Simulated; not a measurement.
# Al2GeTeO6, PBE with spin-orbit coupling: a self-consistent calculation at fixed positions

Program: an electronic-structure code (development build), plane waves with its own PAW datasets. The cell is a known structure type with other elements put in, at an estimated volume. It was generated, and needn't be a real material.

## Input

Lengths are in Å, energies in eV and positions fractional. Keys for the starting density, mixing and convergence are left out.

```yaml
crystal:
  lattice:
    - [2.522882, 4.369756, 0.0]
    - [-2.522882, 4.369756, 0.0]
    - [0.0, -2.913171, 4.825925]
  atoms:
    - { symbol: Al, position: [0.30167, 0.30167, 0.90501] }
    - { symbol: Al, position: [0.03233, 0.03233, 0.09699] }
    - { symbol: Ge, position: [0.50701, 0.50701, 0.52103] }
    - { symbol: Te, position: [0.82695, 0.82695, 0.48085] }
    - { symbol: O, position: [0.873, 0.617, 0.725] }
    - { symbol: O, position: [0.235, 0.873, 0.725] }
    - { symbol: O, position: [0.617, 0.235, 0.725] }
    - { symbol: O, position: [0.103, 0.455, 0.275] }
    - { symbol: O, position: [0.717, 0.103, 0.275] }
    - { symbol: O, position: [0.455, 0.717, 0.275] }
kpoints:
  mp_grid: { grid: [4, 4, 4], shift: [0.0, 0.0, 0.0] }
magnetization:
  noncollinear: true
  spin_orbit: true
scf:
  occupations: { method: gaussian, width: 0.1083 }
hamiltonian:
  pseudopotentials: { kind: paw_fr }
  xc: pbe
basis:
  ecutwfc: 420
```

## Result

- Free energy: -15749.6684 eV per cell, -1574.9668 eV per atom (its zero depends on the PAW datasets)
- Energy extrapolated to zero smearing: -15749.6572 eV per cell
- Valence electrons: 72
- k-points at the start of the run: 64 (the crystal's symmetry wasn't imposed)
- Spin: spinor wavefunctions, with every site's spin moment under 0.01 μB

Electrons near each atom are the smooth valence density's integral over a sphere (radii in Å: Al 1.40, Ge 1.40, Te 1.40, O 0.95). The spheres may overlap, only waves up to 11 Å⁻¹ are summed, and the values aren't ionic charges.

| Atom | Electrons |
|---|---|
| Al 1 | 2.18 |
| Al 2 | 2.29 |
| Ge 3 | 14.37 |
| Te 4 | 15.48 |
| O 5 | 5.83 |
| O 6 | 5.83 |
| O 7 | 5.83 |
| O 8 | 5.84 |
| O 9 | 5.84 |
| O 10 | 5.84 |

Long-wave Fourier components of the smooth valence density, as its integral over the cell times exp(-iG·r), in electrons:

| h k l | d, Å | Re | Im |
|---|---|---|---|
| 0 0 1 | 4.826 | -26.4 | 0.03 |
| 0 1 0 | 4.183 | -6.58 | 12.0 |
| 1 0 0 | 4.183 | -6.58 | 12.0 |
| 1 1 -1 | 4.183 | -6.58 | -12.0 |
| 0 1 -1 | 3.741 | 6.26 | -10.7 |
| 1 0 -1 | 3.741 | 6.26 | -10.7 |
| 1 1 0 | 3.741 | 6.26 | 10.7 |
| 0 1 1 | 2.787 | 5.19 | -8.81 |
| 1 0 1 | 2.787 | 5.19 | -8.81 |
| 1 1 -2 | 2.787 | 5.19 | 8.81 |
| 1 -1 0 | 2.523 | 5.57 | 0.07 |
| 1 2 -1 | 2.523 | 5.57 | 0.07 |
| 2 1 -1 | 2.523 | 5.57 | -0.07 |
| 0 1 -2 | 2.414 | -2.36 | 2.64 |

This state isn't known to be the ground state.
